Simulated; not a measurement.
# B6Ni3Er2, PBE: a self-consistent calculation at fixed positions

Program: an electronic-structure code (development build), plane waves with its own PAW datasets. The cell is a slab in vacuum. It was generated, and needn't be a real material.

## Input

Lengths are in Å, energies in eV and positions fractional. Keys for the starting density, mixing and convergence are left out.

```yaml
crystal:
  lattice:
    - [5.766831, 0.0, 0.0]
    - [-0.505688, 5.877307, 0.0]
    - [0.0, 0.0, 11.24763]
  atoms:
    - { symbol: B, position: [0.327021, 0.320253, 0.077367] }
    - { symbol: B, position: [0.680712, 0.668981, 0.076836] }
    - { symbol: Ni, position: [0.009919, 0.998788, 0.078911] }
    - { symbol: B, position: [0.39027, 0.070565, 0.080019] }
    - { symbol: B, position: [0.616182, 0.918532, 0.079427] }
    - { symbol: B, position: [0.077638, 0.380511, 0.078394] }
    - { symbol: B, position: [0.932484, 0.603783, 0.081058] }
    - { symbol: Ni, position: [0.242899, 0.208173, 0.233027] }
    - { symbol: Ni, position: [0.790826, 0.757332, 0.236264] }
    - { symbol: Er, position: [0.29038, 0.709846, 0.234] }
    - { symbol: Er, position: [0.74043, 0.254376, 0.235833] }
kpoints:
  mp_grid: { grid: [3, 3, 1], shift: [0.5, 0.0, 0.0] }
magnetization:
  spin_polarized: false
scf:
  occupations: { method: fermi_dirac }
  lower_state_search: "off"
hamiltonian:
  pseudopotentials: { kind: paw }
  xc: pbe
basis:
  ecutwfc: 420
```

## Result

- Free energy: -42621.4805 eV per cell, -3874.6800 eV per atom (its zero depends on the PAW datasets)
- Energy extrapolated to zero smearing: -42620.8344 eV per cell
- Valence electrons: 116
- k-points at the start of the run: 5
- Spin: not polarised

Electrons near each atom are the smooth valence density's integral over a sphere (radii in Å: B 1.15, Ni 1.38, Er 1.40). The spheres may overlap, only waves up to 11 Å⁻¹ are summed, and the values aren't ionic charges.

| Atom | Electrons |
|---|---|
| B 1 | 3.44 |
| B 2 | 3.36 |
| Ni 3 | 17.63 |
| B 4 | 3.25 |
| B 5 | 3.19 |
| B 6 | 3.29 |
| B 7 | 3.25 |
| Ni 8 | 17.85 |
| Ni 9 | 17.77 |
| Er 10 | 19.97 |
| Er 11 | 19.98 |

Long-wave Fourier components of the smooth valence density, as its integral over the cell times exp(-iG·r), in electrons:

| h k l | d, Å | Re | Im |
|---|---|---|---|
| 0 0 1 | 11.248 | 38.1 | -93.5 |
| 0 1 0 | 5.877 | 14.6 | -0.05 |
| 1 0 0 | 5.746 | 13.9 | -0.98 |
| 0 0 2 | 5.624 | -52.8 | -39.7 |
| 0 1 1 | 5.209 | 12.8 | -6.95 |
| 0 1 -1 | 5.209 | 12.8 | 6.70 |
| 1 0 1 | 5.117 | 12.4 | -7.54 |
| 1 0 -1 | 5.117 | 13.1 | 4.69 |
| 1 -1 0 | 4.297 | 14.2 | -0.83 |
| 0 1 2 | 4.063 | 7.41 | -11.8 |
| 0 1 -2 | 4.063 | 7.80 | 11.7 |
| 1 0 2 | 4.019 | 6.50 | -12.3 |
| 1 0 -2 | 4.019 | 10.1 | 10.8 |
| 1 -1 1 | 4.014 | 13.5 | -6.53 |

This state isn't known to be the ground state.
